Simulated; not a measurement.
# Co2, LDA: a self-consistent calculation at fixed positions

Program: an electronic-structure code (development build), plane waves with its own PAW datasets. The cell is a known structure type with other elements put in, at an estimated volume. It was generated, and needn't be a real material.

## Input

Lengths are in Å, energies in eV and positions fractional. Keys for the starting density, mixing and convergence are left out.

```yaml
crystal:
  lattice:
    - [-1.422293, 1.422293, 1.422293]
    - [1.422293, -1.422293, 1.422293]
    - [2.844586, 2.844586, -2.844586]
  atoms:
    - { symbol: Co, position: [0.0, 0.0, 0.0], spin: 2.19, spin_axis: [0.0, 0.0, 1.0] }
    - { symbol: Co, position: [0.0, 0.0, 0.5], spin: 2.19, spin_axis: [0.97405, 0.0, -0.22632] }
kpoints:
  mp_grid: { grid: [9, 9, 5], shift: [0.5, 0.5, 0.5] }
magnetization:
  noncollinear: true
  spin_orbit: false
scf:
  occupations: { method: fermi_dirac }
hamiltonian:
  pseudopotentials: { kind: paw }
  xc: lda
basis:
  ecutwfc: 420
```

## Result

The moments were held by a constraint that the input above leaves out: spin_locking {"lock_directions": true}.

- Free energy: -10124.8067 eV per cell, -5062.4033 eV per atom (its zero depends on the PAW datasets)
- Energy extrapolated to zero smearing: -10124.7376 eV per cell
- Valence electrons: 34
- k-points at the start of the run: 115
- Spin: spinor wavefunctions
- Total spin moment of the cell: about (1.5, 0.0, 1.2) μB

Electrons near each atom are the smooth valence density's integral over a sphere (radii in Å: Co 1.39). The spheres may overlap, only waves up to 11 Å⁻¹ are summed, and the values aren't ionic charges. The spin moments are the program's own, under a smooth weight round each atom that overlaps its neighbours', so an atom can show some of a neighbour's spin and they needn't add up to the total.

| Atom | Electrons | Spin moment (x, y, z), μB |
|---|---|---|
| Co 1 | 16.77 | 0.01, 0.00, 1.54 |
| Co 2 | 16.77 | 1.50, 0.00, -0.34 |

Long-wave Fourier components of the smooth valence density, as its integral over the cell times exp(-iG·r), in electrons:

| h k l | d, Å | Re | Im |
|---|---|---|---|
| 0 0 2 | 2.011 | 19.1 | 0.00 |
| 0 1 0 | 2.011 | 19.1 | 0.00 |
| 0 1 -2 | 2.011 | 19.1 | 0.00 |
| 1 0 0 | 2.011 | 19.1 | 0.00 |
| 1 0 -2 | 2.011 | 19.1 | 0.00 |
| 1 -1 0 | 2.011 | 19.1 | 0.00 |
| 1 -1 -2 | 1.422 | 13.2 | 0.00 |
| 1 1 -2 | 1.422 | 13.1 | 0.00 |
| 1 -1 2 | 1.422 | 13.2 | 0.00 |
| 0 1 2 | 1.161 | 9.55 | 0.00 |
| 0 1 -4 | 1.161 | 9.55 | 0.00 |
| 0 2 -2 | 1.161 | 9.57 | 0.00 |
| 1 0 2 | 1.161 | 9.55 | 0.00 |
| 1 0 -4 | 1.161 | 9.55 | 0.00 |
